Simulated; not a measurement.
# Ba2S5SeTa2, HSE06: a self-consistent calculation at fixed positions

Program: an electronic-structure code (development build), plane waves with its own PAW datasets. The cell is a crystal's, with a point defect. It was generated, and needn't be a real material.

## Input

Lengths are in Å, energies in eV and positions fractional. Keys for the starting density, mixing and convergence are left out.

```yaml
crystal:
  lattice:
    - [6.629737, 0.071822, -0.023262]
    - [-3.252668, 5.716259, 0.053759]
    - [-0.019517, 0.040815, 5.783348]
  atoms:
    - { symbol: Ba, position: [0.330344, 0.668897, 0.751541] }
    - { symbol: Ba, position: [0.666253, 0.340399, 0.237736] }
    - { symbol: S, position: [0.159256, 0.352329, 0.274324] }
    - { symbol: S, position: [0.838764, 0.186382, 0.736698] }
    - { symbol: Se, position: [0.690768, 0.832528, 0.272635] }
    - { symbol: S, position: [0.82201, 0.658153, 0.735919] }
    - { symbol: S, position: [0.170714, 0.815143, 0.275612] }
    - { symbol: S, position: [0.336251, 0.158443, 0.749158] }
    - { symbol: Ta, position: [0.004546, 0.980059, 0.975351] }
    - { symbol: Ta, position: [0.994132, 0.999606, 0.506654] }
kpoints:
  mp_grid: { grid: [2, 2, 2], shift: [0, 0, 0] }
magnetization:
  spin_polarized: false
scf:
  occupations: { method: fermi_dirac }
hamiltonian:
  pseudopotentials: { kind: paw }
  xc: hse06
basis:
  ecutwfc: 420
```

## Result

The hybrid ran on the mesh above. Its free energy and density were then corrected to a 3×3×3 mesh, by adding the change that a PBE run showed between the two meshes.

- Free energy: -41771.2991 eV per cell, -4177.1299 eV per atom (its zero depends on the PAW datasets)
- Valence electrons: 92
- k-points at the start of the run: 8
- Spin: not polarised

Electrons near each atom are the smooth valence density's integral over a sphere (radii in Å: Ba 1.40, S 1.32, Se 1.40, Ta 1.40). The spheres may overlap, only waves up to 11 Å⁻¹ are summed, and the values aren't ionic charges.

| Atom | Electrons |
|---|---|
| Ba 1 | 7.32 |
| Ba 2 | 7.33 |
| S 3 | 5.45 |
| S 4 | 5.52 |
| Se 5 | 15.59 |
| S 6 | 5.63 |
| S 7 | 5.49 |
| S 8 | 5.59 |
| Ta 9 | 11.41 |
| Ta 10 | 11.77 |

Long-wave Fourier components of the smooth valence density, as its integral over the cell times exp(-iG·r), in electrons:

| h k l | d, Å | Re | Im |
|---|---|---|---|
| 1 0 0 | 5.798 | 16.0 | 9.22 |
| 0 0 1 | 5.783 | -3.95 | -7.18 |
| 0 1 0 | 5.751 | 21.6 | 9.99 |
| 1 -1 0 | 5.690 | 23.3 | 5.78 |
| 0 1 1 | 4.107 | 4.72 | -2.86 |
| 1 0 1 | 4.096 | 10.2 | 2.81 |
| 1 0 -1 | 4.092 | -11.5 | -5.72 |
| 1 -1 -1 | 4.083 | -6.64 | 0.75 |
| 0 1 -1 | 4.048 | -7.14 | 1.04 |
| 1 -1 1 | 4.029 | 3.82 | -7.51 |
| 1 1 0 | 3.350 | 7.98 | 2.10 |
| 2 -1 0 | 3.314 | 8.15 | 4.72 |
| 1 -2 0 | 3.288 | 24.4 | -4.15 |
| 1 1 1 | 2.910 | 4.12 | 9.38 |

This state isn't known to be the ground state.
